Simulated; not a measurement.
# Yb4Ni4Sn4, a composed functional: a self-consistent calculation at fixed positions

Program: an electronic-structure code (development build), plane waves with its own PAW datasets. The cell matches entry 1522794 of the Crystallography Open Database, at 0.991 times its volume per atom.

## Input

Lengths are in Å, energies in eV and positions fractional. Keys for the starting density, mixing and convergence are left out.

```yaml
crystal:
  lattice:
    - [6.952184, 0.0, 0.0]
    - [0.0, 4.400823, 0.0]
    - [0.0, 0.0, 7.604231]
  atoms:
    - { symbol: Yb, position: [0.0, 0.25, 0.7] }
    - { symbol: Yb, position: [0.5, 0.75, 0.2] }
    - { symbol: Yb, position: [0.5, 0.25, 0.8] }
    - { symbol: Yb, position: [0.0, 0.75, 0.3] }
    - { symbol: Ni, position: [0.199, 0.25, 0.09] }
    - { symbol: Ni, position: [0.301, 0.75, 0.59] }
    - { symbol: Ni, position: [0.699, 0.25, 0.41] }
    - { symbol: Ni, position: [0.801, 0.75, 0.91] }
    - { symbol: Sn, position: [0.301, 0.25, 0.41] }
    - { symbol: Sn, position: [0.199, 0.75, 0.91] }
    - { symbol: Sn, position: [0.801, 0.25, 0.09] }
    - { symbol: Sn, position: [0.699, 0.75, 0.59] }
kpoints:
  mp_grid: { grid: [3, 4, 3], shift: [0.5, 0.0, 0.0] }
magnetization:
  spin_polarized: false
scf:
  occupations: { method: cold, width: 0.0446 }
  lower_state_search: standard
hamiltonian:
  pseudopotentials: { kind: paw }
  xc: { exchange: r2scan, correlation: pbe }
basis:
  ecutwfc: 500
```

## Result

- Free energy: -102752.4132 eV per cell, -8562.7011 eV per atom (its zero depends on the PAW datasets)
- Energy extrapolated to zero smearing: -102752.4146 eV per cell
- Valence electrons: 224
- k-points at the start of the run: 12
- Spin: not polarised

Electrons near each atom are the smooth valence density's integral over a sphere (radii in Å: Yb 1.40, Ni 1.38, Sn 1.40). The spheres may overlap, only waves up to 11 Å⁻¹ are summed, and the values aren't ionic charges.

| Atom | Electrons |
|---|---|
| Yb 1 | 22.10 |
| Yb 2 | 22.10 |
| Yb 3 | 22.10 |
| Yb 4 | 22.10 |
| Ni 5 | 17.74 |
| Ni 6 | 17.74 |
| Ni 7 | 17.74 |
| Ni 8 | 17.74 |
| Sn 9 | 12.53 |
| Sn 10 | 12.53 |
| Sn 11 | 12.53 |
| Sn 12 | 12.53 |

Long-wave Fourier components of the smooth valence density, as its integral over the cell times exp(-iG·r), in electrons:

| h k l | d, Å | Re | Im |
|---|---|---|---|
| 1 0 1 | 5.131 | 3.95 | 0.00 |
| 1 0 -1 | 5.131 | 3.95 | 0.00 |
| 0 1 1 | 3.809 | 17.3 | 0.00 |
| 0 1 -1 | 3.809 | -17.3 | 0.00 |
| 0 0 2 | 3.802 | -17.8 | 0.00 |
| 2 0 0 | 3.476 | -5.36 | 0.00 |
| 1 1 1 | 3.340 | -17.4 | 0.00 |
| 1 1 -1 | 3.340 | -17.4 | 0.00 |
| 1 -1 1 | 3.340 | 17.4 | 0.00 |
| 1 -1 -1 | 3.340 | 17.4 | 0.00 |
| 1 0 2 | 3.336 | -18.6 | 0.00 |
| 1 0 -2 | 3.336 | 18.6 | 0.00 |
| 2 0 1 | 3.161 | -6.95 | 0.00 |
| 2 0 -1 | 3.161 | 6.95 | 0.00 |

This state isn't known to be the ground state.
